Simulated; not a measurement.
# Re2Cu2P2O2, r2SCAN: a self-consistent calculation at fixed positions

Program: an electronic-structure code (development build), plane waves with its own PAW datasets. The cell is a known structure type with other elements put in, then strained and with its atoms displaced. It was generated, and needn't be a real material.

## Input

Lengths are in Å, energies in eV and positions fractional. Keys for the starting density, mixing and convergence are left out.

```yaml
crystal:
  lattice:
    - [3.533915, -0.008816, -0.011189]
    - [-0.008816, 3.538599, -0.002782]
    - [-0.024283, -0.006037, 7.749713]
  atoms:
    - { symbol: Re, position: [0.220991, 0.257405, 0.656965] }
    - { symbol: Re, position: [0.736291, 0.737762, 0.35233] }
    - { symbol: Cu, position: [0.725424, 0.332813, 0.012989] }
    - { symbol: Cu, position: [0.1534, 0.767992, 0.98662] }
    - { symbol: P, position: [0.244477, 0.232545, 0.178308] }
    - { symbol: P, position: [0.786734, 0.675708, 0.81473] }
    - { symbol: O, position: [0.793583, 0.24664, 0.4856] }
    - { symbol: O, position: [0.280816, 0.816177, 0.54103] }
kpoints:
  mp_grid: { grid: [5, 5, 3], shift: [0.5, 0.5, 0.0] }
magnetization:
  spin_polarized: false
scf:
  occupations: { method: fermi_dirac }
  lower_state_search: "off"
hamiltonian:
  pseudopotentials: { kind: paw }
  xc: r2scan
total_charge: -1
basis:
  ecutwfc: 500
```

## Result

- Free energy: -37654.2340 eV per cell, -4706.7793 eV per atom (its zero depends on the PAW datasets)
- Energy extrapolated to zero smearing: -37654.1298 eV per cell
- Valence electrons: 91
- k-points at the start of the run: 38
- Spin: not polarised

Electrons near each atom are the smooth valence density's integral over a sphere (radii in Å: Re 1.40, Cu 1.40, P 1.39, O 0.95). The spheres may overlap, only waves up to 11 Å⁻¹ are summed, and the values aren't ionic charges.

| Atom | Electrons |
|---|---|
| Re 1 | 14.14 |
| Re 2 | 13.66 |
| Cu 3 | 19.71 |
| Cu 4 | 19.70 |
| P 5 | 5.11 |
| P 6 | 6.01 |
| O 7 | 5.84 |
| O 8 | 5.89 |

Long-wave Fourier components of the smooth valence density, as its integral over the cell times exp(-iG·r), in electrons:

| h k l | d, Å | Re | Im |
|---|---|---|---|
| 0 0 1 | 7.750 | 12.9 | 1.53 |
| 0 0 2 | 3.875 | 30.3 | -1.19 |
| 0 1 0 | 3.539 | -6.02 | 1.34 |
| 1 0 0 | 3.534 | 8.49 | 2.61 |
| 1 0 -1 | 3.223 | -8.56 | -1.06 |
| 0 1 -1 | 3.221 | -14.4 | 1.50 |
| 0 1 1 | 3.217 | -0.22 | 2.14 |
| 1 0 1 | 3.208 | 19.9 | 4.85 |
| 1 0 -2 | 2.619 | 18.8 | 2.58 |
| 0 1 -2 | 2.615 | 13.5 | 1.89 |
| 0 1 2 | 2.611 | -19.7 | 1.50 |
| 1 0 2 | 2.603 | -7.79 | 4.01 |
| 0 0 3 | 2.583 | 30.3 | 0.51 |
| 1 -1 0 | 2.507 | -12.7 | -16.1 |

This state isn't known to be the ground state.
